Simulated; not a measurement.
# NbCuN2, HSE06: a self-consistent calculation at fixed positions

Program: an electronic-structure code (development build), plane waves with its own PAW datasets. The cell is a known structure type with other elements put in, at an estimated volume. It was generated, and needn't be a real material.

## Input

Lengths are in Å, energies in eV and positions fractional. Keys for the starting density, mixing and convergence are left out.

```yaml
crystal:
  lattice:
    - [3.1069025, 0.0, 0.0]
    - [-1.55345075, 2.69066088, 0.0]
    - [0.0, -1.79377027, 5.75873651]
  atoms:
    - { symbol: Nb, position: [0.5, 0.0, 0.5], spin: 1.0 }
    - { symbol: Cu, position: [0.0, 0.0, 0.0], spin: 1.0 }
    - { symbol: "N", position: [0.119, 0.238, 0.357] }
    - { symbol: "N", position: [0.881, 0.762, 0.643] }
kpoints:
  mp_grid: { grid: [4, 4, 2], shift: [0, 0, 0] }
magnetization:
  spin_polarized: true
scf:
  occupations: { method: fermi_dirac }
hamiltonian:
  pseudopotentials: { kind: paw }
  xc: hse06
basis:
  ecutwfc: 420
```

## Result

The hybrid ran on the mesh above. Its free energy and density were then corrected to a 7×7×3 mesh, by adding the change that a PBE run showed between the two meshes.

- Free energy: -11946.5850 eV per cell, -2986.6463 eV per atom (its zero depends on the PAW datasets)
- Valence electrons: 42
- k-points at the start of the run: 14
- Spin: collinear, with every site's spin moment under 0.01 μB

Electrons near each atom are the smooth valence density's integral over a sphere (radii in Å: Nb 1.40, Cu 1.40, N 1.02). The spheres may overlap, only waves up to 11 Å⁻¹ are summed, and the values aren't ionic charges.

| Atom | Electrons |
|---|---|
| Nb 1 | 12.44 |
| Cu 2 | 18.46 |
| N 3 | 5.25 |
| N 4 | 5.25 |

Long-wave Fourier components of the smooth valence density, as its integral over the cell times exp(-iG·r), in electrons:

| h k l | d, Å | Re | Im |
|---|---|---|---|
| 0 0 1 | 5.759 | 1.27 | 0.00 |
| 0 0 2 | 2.879 | 19.2 | 0.00 |
| 1 0 0 | 2.659 | 12.6 | 0.00 |
| 1 -1 0 | 2.659 | 12.6 | 0.00 |
| 0 1 -1 | 2.659 | 12.6 | 0.00 |
| 0 1 0 | 2.569 | 19.5 | 0.00 |
| 1 0 -1 | 2.569 | 19.4 | 0.00 |
| 1 -1 1 | 2.569 | 19.4 | 0.00 |
| 0 1 -2 | 2.284 | 12.1 | 0.00 |
| 1 0 1 | 2.284 | 12.1 | 0.00 |
| 1 -1 -1 | 2.284 | 12.1 | 0.00 |
| 0 1 1 | 2.123 | 3.95 | 0.00 |
| 1 0 -2 | 2.123 | 3.95 | 0.00 |
| 1 -1 2 | 2.123 | 3.95 | 0.00 |

This state isn't known to be the ground state.
